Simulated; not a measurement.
# Rb2NaCrF6, r2SCAN: a self-consistent calculation at fixed positions

Program: an electronic-structure code (development build), plane waves with its own PAW datasets. The cell is a slab in vacuum. It was generated, and needn't be a real material.

## Input

Lengths are in Å, energies in eV and positions fractional. Keys for the starting density, mixing and convergence are left out.

```yaml
crystal:
  lattice:
    - [6.106955, 0.0, 0.0]
    - [0.059332, -6.164718, 0.0]
    - [0.0, 0.0, 19.52280388]
  atoms:
    - { symbol: Rb, position: [0.388604, 0.071843, 0.45916224] }
    - { symbol: Rb, position: [0.90411, 0.627653, 0.45264071] }
    - { symbol: Na, position: [0.862798, 0.075788, 0.55843664] }
    - { symbol: Cr, position: [0.411821, 0.592303, 0.55899739] }
    - { symbol: F, position: [0.581711, 0.368753, 0.56459597] }
    - { symbol: F, position: [0.853499, 0.105799, 0.43538828] }
    - { symbol: F, position: [0.177878, 0.846472, 0.56461172] }
    - { symbol: F, position: [0.376724, 0.626343, 0.44762068] }
    - { symbol: F, position: [0.596298, 0.865412, 0.55723435] }
    - { symbol: F, position: [0.201542, 0.406539, 0.55453399] }
kpoints:
  mp_grid: { grid: [3, 3, 1], shift: [0.0, 0.0, 0.0] }
magnetization:
  spin_polarized: true
scf:
  occupations: { method: fermi_dirac }
hamiltonian:
  pseudopotentials: { kind: paw }
  xc: r2scan
efield:
  axis: 3
  dipole_correction: true
basis:
  ecutwfc: 500
```

## Result

- Free energy: -16295.5726 eV per cell, -1629.5573 eV per atom (its zero depends on the PAW datasets)
- Energy extrapolated to zero smearing: -16295.5721 eV per cell
- Valence electrons: 83
- k-points at the start of the run: 5
- Spin: collinear
- Total spin moment of the cell: about 3.0 μB

Electrons near each atom are the smooth valence density's integral over a sphere (radii in Å: Rb 1.40, Na 1.40, Cr 1.40, F 0.96). The spheres may overlap, only waves up to 11 Å⁻¹ are summed, and the values aren't ionic charges. The spin moments are the program's own, from other spheres that don't overlap.

| Atom | Electrons | Spin moment, μB |
|---|---|---|
| Rb 1 | 7.48 | 0.00 |
| Rb 2 | 7.44 | 0.00 |
| Na 3 | 8.31 | 0.00 |
| Cr 4 | 14.26 | 2.19 |
| F 5 | 6.80 | 0.05 |
| F 6 | 6.68 | 0.00 |
| F 7 | 6.71 | 0.01 |
| F 8 | 6.67 | -0.03 |
| F 9 | 6.74 | 0.02 |
| F 10 | 6.79 | 0.05 |

Long-wave Fourier components of the smooth valence density, as the integral over the cell of the density times exp(-iG·r), in electrons:

| h k l | d, Å | Re | Im |
|---|---|---|---|
| 0 0 1 | 19.523 | -77.1 | 8.66 |
| 0 0 2 | 9.761 | 60.4 | -15.7 |
| 0 0 3 | 6.508 | -36.7 | 19.9 |
| 0 1 0 | 6.165 | -2.52 | 7.51 |
| 1 0 0 | 6.107 | -11.7 | -5.48 |
| 0 1 1 | 5.879 | 1.08 | -9.45 |
| 0 1 -1 | 5.879 | 3.73 | -4.63 |
| 1 0 1 | 5.828 | 13.7 | 0.65 |
| 1 0 -1 | 5.828 | 8.29 | 9.88 |
| 0 1 2 | 5.212 | 0.22 | 10.0 |
| 0 1 -2 | 5.212 | -4.34 | 1.41 |
| 1 0 2 | 5.177 | -13.7 | 3.60 |
| 1 0 -2 | 5.177 | -4.12 | -12.9 |
| 0 0 4 | 4.881 | 10.3 | -20.5 |

This state isn't known to be the ground state.
